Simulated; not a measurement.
# Pd10In6, PBE: a self-consistent calculation at fixed positions

Program: an electronic-structure code (development build), plane waves with its own PAW datasets. The cell is disordered. It was generated, and needn't be a real material.

## Input

Lengths are in Å, energies in eV and positions fractional. Keys for the starting density, mixing and convergence are left out.

```yaml
crystal:
  lattice:
    - [6.658202, 0.048078, -0.302127]
    - [1.187682, 6.222189, 0.139823]
    - [-0.54807, -0.888556, 6.689737]
  atoms:
    - { symbol: Pd, position: [0.548046, 0.267807, 0.417854] }
    - { symbol: Pd, position: [0.840739, 0.741218, 0.954021] }
    - { symbol: Pd, position: [0.539916, 0.022596, 0.085762] }
    - { symbol: Pd, position: [0.7693, 0.328332, 0.15549] }
    - { symbol: In, position: [0.917238, 0.80461, 0.603496] }
    - { symbol: In, position: [0.063936, 0.552255, 0.234444] }
    - { symbol: In, position: [0.29599, 0.01365, 0.438147] }
    - { symbol: In, position: [0.924427, 0.966148, 0.288706] }
    - { symbol: Pd, position: [0.167585, 0.229253, 0.762647] }
    - { symbol: Pd, position: [0.21859, 0.809787, 0.878277] }
    - { symbol: Pd, position: [0.255077, 0.520393, 0.580331] }
    - { symbol: Pd, position: [0.539215, 0.829428, 0.694042] }
    - { symbol: Pd, position: [0.53301, 0.515692, 0.884699] }
    - { symbol: Pd, position: [0.831369, 0.44147, 0.608978] }
    - { symbol: In, position: [0.147864, 0.15318, 0.110196] }
    - { symbol: In, position: [0.73634, 0.14523, 0.790632] }
kpoints:
  mp_grid: { grid: [3, 3, 3], shift: [0.5, 0.5, 0.0] }
magnetization:
  spin_polarized: false
scf:
  occupations: { method: fermi_dirac }
  lower_state_search: "off"
hamiltonian:
  pseudopotentials: { kind: paw }
  xc: pbe
basis:
  ecutwfc: 420
```

## Result

- Free energy: -103309.5171 eV per cell, -6456.8448 eV per atom (its zero depends on the PAW datasets)
- Energy extrapolated to zero smearing: -103309.3870 eV per cell
- Valence electrons: 258
- k-points at the start of the run: 14
- Spin: not polarised

Electrons near each atom are the smooth valence density's integral over a sphere (radii in Å: Pd 1.40, In 1.40). The spheres may overlap, only waves up to 11 Å⁻¹ are summed, and the values aren't ionic charges.

| Atom | Electrons |
|---|---|
| Pd 1 | 17.51 |
| Pd 2 | 17.64 |
| Pd 3 | 17.47 |
| Pd 4 | 17.63 |
| In 5 | 12.06 |
| In 6 | 11.82 |
| In 7 | 11.85 |
| In 8 | 12.05 |
| Pd 9 | 17.44 |
| Pd 10 | 17.55 |
| Pd 11 | 17.57 |
| Pd 12 | 17.65 |
| Pd 13 | 17.52 |
| Pd 14 | 17.51 |
| In 15 | 12.09 |
| In 16 | 11.86 |

Long-wave Fourier components of the smooth valence density, as its integral over the cell times exp(-iG·r), in electrons:

| h k l | d, Å | Re | Im |
|---|---|---|---|
| 0 0 1 | 6.682 | 7.80 | 30.7 |
| 1 0 0 | 6.503 | -0.77 | 11.6 |
| 0 1 0 | 6.185 | 2.71 | -7.88 |
| 1 1 0 | 4.950 | -2.47 | 2.00 |
| 1 0 -1 | 4.928 | -9.33 | 22.7 |
| 0 1 -1 | 4.785 | 42.1 | 24.8 |
| 1 0 1 | 4.432 | 7.45 | 1.49 |
| 0 1 1 | 4.328 | -12.7 | -3.29 |
| 1 1 -1 | 4.324 | -14.7 | -11.4 |
| 1 -1 0 | 4.125 | -12.5 | -17.7 |
| 1 1 1 | 3.703 | 17.9 | -14.8 |
| 1 -1 -1 | 3.510 | 25.8 | -16.1 |
| 1 -1 1 | 3.510 | -15.0 | 16.9 |
| 0 0 2 | 3.341 | -5.44 | -13.2 |

This state isn't known to be the ground state.
